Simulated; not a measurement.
# F6AgNb, a composed functional: a self-consistent calculation at fixed positions

Program: an electronic-structure code (development build), plane waves with its own PAW datasets. The cell is a known structure type with other elements put in, then strained and with its atoms displaced. It was generated, and needn't be a real material.

## Input

Lengths are in Å, energies in eV and positions fractional. Keys for the starting density, mixing and convergence are left out.

```yaml
crystal:
  lattice:
    - [5.531751, -0.004691, 0.000924]
    - [-2.769938, 4.782625, 0.001167]
    - [-2.76643, 1.5974, 4.777639]
  atoms:
    - { symbol: F, position: [0.351458, 0.265374, 0.24969] }
    - { symbol: F, position: [0.730113, 0.832477, 0.25545] }
    - { symbol: F, position: [0.155741, 0.698393, 0.206338] }
    - { symbol: F, position: [0.717549, 0.751078, 0.798334] }
    - { symbol: F, position: [0.240606, 0.142196, 0.740829] }
    - { symbol: F, position: [0.776294, 0.340307, 0.73613] }
    - { symbol: Ag, position: [0.011286, 0.989103, 0.034062] }
    - { symbol: Nb, position: [0.473329, 0.456354, 0.502478] }
kpoints:
  mp_grid: { grid: [4, 4, 4], shift: [0.0, 0.0, 0.0] }
magnetization:
  spin_polarized: false
scf:
  occupations: { method: fermi_dirac, width: 0.0269 }
  lower_state_search: "off"
hamiltonian:
  pseudopotentials: { kind: paw }
  xc:
    exchange: { pbe: { weight: 1.0, kappa: 0.983, mu: 0.191 } }
    correlation: pbe
basis:
  ecutwfc: 420
```

## Result

- Free energy: -16942.5515 eV per cell, -2117.8189 eV per atom (its zero depends on the PAW datasets)
- Energy extrapolated to zero smearing: -16942.5515 eV per cell
- Valence electrons: 74
- k-points at the start of the run: 36
- Spin: not polarised

Electrons near each atom are the smooth valence density's integral over a sphere (radii in Å: F 0.96, Ag 1.40, Nb 1.40). The spheres may overlap, only waves up to 11 Å⁻¹ are summed, and the values aren't ionic charges.

| Atom | Electrons |
|---|---|
| F 1 | 6.78 |
| F 2 | 6.71 |
| F 3 | 6.82 |
| F 4 | 6.73 |
| F 5 | 6.73 |
| F 6 | 6.79 |
| Ag 7 | 18.92 |
| Nb 8 | 11.96 |

Long-wave Fourier components of the smooth valence density, as the integral over the cell of the density times exp(-iG·r), in electrons:

| h k l | d, Å | Re | Im |
|---|---|---|---|
| 0 0 1 | 4.778 | 8.69 | -3.32 |
| 1 -1 -1 | 4.544 | 2.90 | 1.45 |
| 1 0 0 | 4.539 | 5.65 | -0.43 |
| 0 1 0 | 4.534 | 7.96 | 0.10 |
| 1 -1 0 | 3.983 | 32.6 | -8.63 |
| 1 0 -1 | 3.978 | 32.6 | 2.38 |
| 0 1 1 | 3.978 | 30.9 | 3.97 |
| 1 -1 -2 | 2.870 | 12.1 | 1.63 |
| 1 0 1 | 2.869 | 10.2 | -1.41 |
| 0 1 -1 | 2.866 | 9.48 | 8.58 |
| 2 -1 -1 | 2.766 | 6.52 | -5.29 |
| 1 -2 -1 | 2.763 | 3.14 | -4.97 |
| 1 1 0 | 2.759 | 6.68 | 4.16 |
| 1 -1 1 | 2.460 | 7.91 | -2.24 |

This state isn't known to be the ground state.
